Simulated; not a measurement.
# Ho2Ni2Ge2, PBE +U: a self-consistent calculation at fixed positions

Program: an electronic-structure code (development build), plane waves with its own PAW datasets. The cell is a known structure type with other elements put in, then strained and with its atoms displaced. It was generated, and needn't be a real material.

## Input

Lengths are in Å, energies in eV and positions fractional. Keys for the starting density, mixing and convergence are left out.

```yaml
crystal:
  lattice:
    - [4.383957, -0.072042, 0.130391]
    - [-2.254368, 3.883822, -0.083981]
    - [0.214284, -0.035648, 6.996191]
  atoms:
    - { symbol: Ho, position: [0.034485, 0.020176, 0.936595], spin: 4.0 }
    - { symbol: Ho, position: [0.111921, 0.105983, 0.45917], spin: 4.0 }
    - { symbol: Ni, position: [0.358255, 0.769048, 0.210189], spin: 2.0 }
    - { symbol: Ni, position: [0.622167, 0.31964, 0.745154], spin: 2.0 }
    - { symbol: Ge, position: [0.304997, 0.62706, 0.660763] }
    - { symbol: Ge, position: [0.637215, 0.326739, 0.173287] }
kpoints:
  mp_grid: { grid: [5, 5, 3], shift: [0.5, 0.5, 0.0] }
magnetization:
  spin_polarized: true
scf:
  occupations: { method: cold, width: 0.0327 }
hamiltonian:
  pseudopotentials: { kind: paw }
  xc: pbe
  hubbard:
    sites:
      - { species: Ho, l: f, u_eff: 2.31 }
      - { species: Ni, l: d, u_eff: 1.6 }
    projectors: all-electron-ortho-atomic
basis:
  ecutwfc: 420
```

## Result

- Free energy: -42907.6774 eV per cell, -7151.2796 eV per atom (its zero depends on the PAW datasets)
- Energy extrapolated to zero smearing: -42907.6775 eV per cell
- Valence electrons: 106
- k-points at the start of the run: 38
- Spin: collinear
- Total spin moment of the cell: about 8.0 μB

Electrons near each atom are the smooth valence density's integral over a sphere (radii in Å: Ho 1.40, Ni 1.38, Ge 1.40). The spheres may overlap, only waves up to 11 Å⁻¹ are summed, and the values aren't ionic charges. The spin moments are the program's own, from other spheres that don't overlap.

| Atom | Electrons | Spin moment, μB |
|---|---|---|
| Ho 1 | 18.88 | 3.87 |
| Ho 2 | 18.97 | 3.85 |
| Ni 3 | 17.66 | 0.03 |
| Ni 4 | 17.67 | 0.05 |
| Ge 5 | 13.13 | 0.00 |
| Ge 6 | 13.15 | 0.00 |

Long-wave Fourier components of the smooth valence density, as its integral over the cell times exp(-iG·r), in electrons:

| h k l | d, Å | Re | Im |
|---|---|---|---|
| 0 0 1 | 6.987 | 1.94 | 2.57 |
| 1 -1 0 | 3.857 | 4.48 | -8.61 |
| 0 1 0 | 3.846 | 10.3 | -12.2 |
| 1 0 0 | 3.752 | -4.31 | -16.6 |
| 0 0 2 | 3.493 | -14.7 | -8.18 |
| 1 -1 1 | 3.462 | 2.01 | 0.86 |
| 0 1 -1 | 3.381 | -6.51 | 9.75 |
| 1 0 1 | 3.373 | -7.65 | 16.0 |
| 0 1 1 | 3.357 | 15.5 | -4.23 |
| 1 -1 -1 | 3.298 | -7.93 | -16.3 |
| 1 0 -1 | 3.242 | 5.88 | 7.70 |
| 1 -1 2 | 2.666 | 40.5 | 32.8 |
| 1 0 2 | 2.619 | 36.6 | 15.8 |
| 0 1 -2 | 2.597 | 16.2 | -27.1 |

A later search on this cell and these settings reached a lower state, so the state above isn't the ground state. An open f shell has many self-consistent states, and a run often ends in a higher one.
